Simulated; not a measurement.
# Ag10C4, a composed functional: a self-consistent calculation at fixed positions

Program: an electronic-structure code (development build), plane waves with its own PAW datasets. The cell is a known structure type with other elements put in, then strained and with its atoms displaced. It was generated, and needn't be a real material.

## Input

Lengths are in Å, energies in eV and positions fractional. Keys for the starting density, mixing and convergence are left out.

```yaml
crystal:
  lattice:
    - [0.145095, 5.108212, -0.027436]
    - [6.604912, -2.369473, 0.070445]
    - [0.734178, 0.051871, -5.630289]
  atoms:
    - { symbol: Ag, position: [0.210506, 0.177182, 0.555232] }
    - { symbol: Ag, position: [0.979592, 0.809847, 0.929203] }
    - { symbol: Ag, position: [0.789299, 0.77802, 0.415659] }
    - { symbol: Ag, position: [0.988935, 0.178366, 0.096639] }
    - { symbol: Ag, position: [0.769696, 0.448483, 0.679] }
    - { symbol: Ag, position: [0.328273, 0.596484, 0.810414] }
    - { symbol: Ag, position: [0.185913, 0.527853, 0.284988] }
    - { symbol: Ag, position: [0.70299, 0.44388, 0.191873] }
    - { symbol: Ag, position: [0.626997, 0.022107, 0.733313] }
    - { symbol: Ag, position: [0.429674, 0.000574, 0.21097] }
    - { symbol: C, position: [0.417511, 0.231225, 0.872104] }
    - { symbol: C, position: [0.192664, 0.730808, 0.591818] }
    - { symbol: C, position: [0.602551, 0.806796, 0.058232] }
    - { symbol: C, position: [0.821279, 0.22357, 0.409085] }
kpoints:
  mp_grid: { grid: [4, 3, 3], shift: [0.0, 0.0, 0.0] }
magnetization:
  spin_polarized: false
scf:
  occupations: { method: gaussian, width: 0.0804 }
  lower_state_search: "off"
hamiltonian:
  pseudopotentials: { kind: paw }
  xc: { exchange: r2scan, correlation: pbe }
basis:
  ecutwfc: 500
```

## Result

- Free energy: -77023.2411 eV per cell, -5501.6601 eV per atom (its zero depends on the PAW datasets)
- Energy extrapolated to zero smearing: -77023.2293 eV per cell
- Valence electrons: 206
- k-points at the start of the run: 19
- Spin: not polarised

Electrons near each atom are the smooth valence density's integral over a sphere (radii in Å: Ag 1.40, C 1.06). The spheres may overlap, only waves up to 11 Å⁻¹ are summed, and the values aren't ionic charges.

| Atom | Electrons |
|---|---|
| Ag 1 | 18.26 |
| Ag 2 | 18.33 |
| Ag 3 | 18.20 |
| Ag 4 | 18.32 |
| Ag 5 | 18.33 |
| Ag 6 | 18.64 |
| Ag 7 | 18.29 |
| Ag 8 | 18.37 |
| Ag 9 | 18.35 |
| Ag 10 | 18.27 |
| C 11 | 3.55 |
| C 12 | 3.80 |
| C 13 | 3.68 |
| C 14 | 3.69 |

Long-wave Fourier components of the smooth valence density, as its integral over the cell times exp(-iG·r), in electrons:

| h k l | d, Å | Re | Im |
|---|---|---|---|
| 0 1 0 | 6.621 | -3.06 | 0.78 |
| 0 0 1 | 5.636 | 2.08 | -4.81 |
| 1 0 0 | 4.850 | 7.24 | 10.4 |
| 1 -1 0 | 4.677 | -3.76 | -0.67 |
| 0 1 1 | 4.572 | -0.85 | 7.83 |
| 0 1 -1 | 4.058 | 10.4 | 2.38 |
| 1 0 1 | 3.780 | 3.15 | -8.81 |
| 1 -1 -1 | 3.657 | -7.30 | 3.52 |
| 1 0 -1 | 3.580 | 5.96 | 5.86 |
| 1 -1 1 | 3.544 | -7.97 | 4.13 |
| 1 1 0 | 3.432 | -12.3 | -0.29 |
| 0 2 0 | 3.311 | 16.4 | -11.9 |
| 1 -2 0 | 3.252 | 3.96 | 1.31 |
| 1 1 1 | 3.072 | 9.24 | 16.1 |

This state isn't known to be the ground state.
